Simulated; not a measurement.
# Pt4In2Sr4, r2SCAN: a self-consistent calculation at fixed positions

Program: an electronic-structure code (development build), plane waves with its own PAW datasets. The cell is strained, with displaced atoms. It was generated, and needn't be a real material.

## Input

Lengths are in Å, energies in eV and positions fractional. Keys for the starting density, mixing and convergence are left out.

```yaml
crystal:
  lattice:
    - [5.10437, 3.014308, -0.002328]
    - [5.073008, -2.960547, 0.027313]
    - [1.855391, 0.049912, -8.148098]
  atoms:
    - { symbol: Pt, position: [0.310033, 0.938532, 0.011844] }
    - { symbol: Pt, position: [0.967213, 0.695191, 0.523891] }
    - { symbol: Pt, position: [0.694876, 0.995773, 0.015297] }
    - { symbol: Pt, position: [0.978431, 0.295447, 0.50973] }
    - { symbol: In, position: [0.106068, 0.9223, 0.744558] }
    - { symbol: In, position: [0.877192, 0.144318, 0.22166] }
    - { symbol: Sr, position: [0.52593, 0.231934, 0.645229] }
    - { symbol: Sr, position: [0.810508, 0.521233, 0.881265] }
    - { symbol: Sr, position: [0.512424, 0.771669, 0.342586] }
    - { symbol: Sr, position: [0.232939, 0.51237, 0.171795] }
kpoints:
  mp_grid: { grid: [4, 4, 3], shift: [0.0, 0.5, 0.5] }
magnetization:
  spin_polarized: false
scf:
  occupations: { method: fermi_dirac }
  lower_state_search: "off"
hamiltonian:
  pseudopotentials: { kind: paw }
  xc: r2scan
basis:
  ecutwfc: 500
```

## Result

- Free energy: -75598.3492 eV per cell, -7559.8349 eV per atom (its zero depends on the PAW datasets)
- Energy extrapolated to zero smearing: -75598.2756 eV per cell
- Valence electrons: 138
- k-points at the start of the run: 24
- Spin: not polarised

Electrons near each atom are the smooth valence density's integral over a sphere (radii in Å: Pt 1.40, In 1.40, Sr 1.40). The spheres may overlap, only waves up to 11 Å⁻¹ are summed, and the values aren't ionic charges.

| Atom | Electrons |
|---|---|
| Pt 1 | 17.18 |
| Pt 2 | 17.14 |
| Pt 3 | 17.14 |
| Pt 4 | 17.23 |
| In 5 | 11.61 |
| In 6 | 11.61 |
| Sr 7 | 8.09 |
| Sr 8 | 8.13 |
| Sr 9 | 8.11 |
| Sr 10 | 8.13 |

Long-wave Fourier components of the smooth valence density, as its integral over the cell times exp(-iG·r), in electrons:

| h k l | d, Å | Re | Im |
|---|---|---|---|
| 0 0 1 | 8.152 | 2.20 | -1.33 |
| 1 0 0 | 5.138 | 24.0 | 7.50 |
| 0 1 0 | 5.101 | 22.9 | 4.04 |
| 1 1 0 | 4.964 | 0.38 | -5.28 |
| 1 1 1 | 4.726 | 2.79 | -2.14 |
| 1 0 1 | 4.608 | -25.4 | 3.29 |
| 0 1 1 | 4.543 | 25.7 | 6.64 |
| 0 1 -1 | 4.135 | 29.7 | 5.13 |
| 1 0 -1 | 4.125 | -28.8 | -8.47 |
| 0 0 2 | 4.076 | 28.1 | -13.6 |
| 1 1 -1 | 3.879 | 4.86 | 0.56 |
| 1 1 2 | 3.556 | -7.44 | -7.57 |
| 1 0 2 | 3.402 | 0.06 | 2.33 |
| 0 1 2 | 3.360 | -4.03 | 0.19 |

This state isn't known to be the ground state.
